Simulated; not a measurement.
# CuO, PBE +U: a self-consistent calculation at fixed positions

Program: an electronic-structure code (development build), plane waves with its own PAW datasets. The cell is a known structure type with other elements put in, then strained and with its atoms displaced. It was generated, and needn't be a real material.

## Input

Lengths are in Å, energies in eV and positions fractional. Keys for the starting density, mixing and convergence are left out.

```yaml
crystal:
  lattice:
    - [-0.030395, 2.146109, 2.126059]
    - [2.10249, -0.005292, 2.100955]
    - [2.103207, 2.121723, -0.006009]
  atoms:
    - { symbol: Cu, position: [0.021013, 0.056664, 0.967389], spin: 1.0 }
    - { symbol: O, position: [0.451366, 0.508332, 0.623098], spin: 0.0 }
kpoints:
  mp_grid: { grid: [7, 7, 7], shift: [0.0, 0.0, 0.0] }
magnetization:
  spin_polarized: true
scf:
  occupations: { method: fermi_dirac }
hamiltonian:
  pseudopotentials: { kind: paw }
  xc: pbe
  hubbard: { projectors: atomic, sites: [{ species: Cu, l: d, u_eff: 2.52 }] }
basis:
  ecutwfc: 420
```

## Result

- Free energy: -7190.1238 eV per cell, -3595.0619 eV per atom (its zero depends on the PAW datasets)
- Energy extrapolated to zero smearing: -7190.0938 eV per cell
- Valence electrons: 25
- k-points at the start of the run: 172
- Spin: collinear
- Total spin moment of the cell: about 0.7 μB

Electrons near each atom are the smooth valence density's integral over a sphere (radii in Å: Cu 1.40, O 0.95). The spheres may overlap, only waves up to 11 Å⁻¹ are summed, and the values aren't ionic charges. The spin moments are the program's own, from other spheres that don't overlap.

| Atom | Electrons | Spin moment, μB |
|---|---|---|
| Cu 1 | 18.99 | 0.37 |
| O 2 | 5.64 | 0.26 |

Eigenvalues of the Hubbard occupation matrices (spin up; spin down):

- Cu 1 3d: 0.96 0.97 1.00 1.00 1.00; 0.82 0.86 0.98 0.99 0.99

Long-wave Fourier components of the smooth valence density, as its integral over the cell times exp(-iG·r), in electrons:

| h k l | d, Å | Re | Im |
|---|---|---|---|
| 1 0 0 | 2.483 | 9.42 | -2.90 |
| 0 0 1 | 2.445 | 10.1 | 5.30 |
| 0 1 0 | 2.444 | 8.48 | -4.36 |
| 1 1 1 | 2.436 | 9.26 | -1.77 |
| 1 0 1 | 2.136 | 14.8 | -0.58 |
| 0 1 1 | 2.118 | 14.0 | -4.14 |
| 1 1 0 | 2.116 | 13.6 | -4.80 |
| 1 -1 0 | 1.514 | 10.2 | 2.58 |
| 2 1 1 | 1.510 | 9.76 | -3.91 |
| 1 0 -1 | 1.508 | 9.05 | -1.31 |
| 0 1 -1 | 1.497 | 8.61 | -3.43 |
| 1 1 2 | 1.494 | 9.04 | -2.35 |
| 1 2 1 | 1.486 | 8.35 | -6.06 |
| 2 0 1 | 1.296 | 5.88 | -0.24 |

This state isn't known to be the ground state.
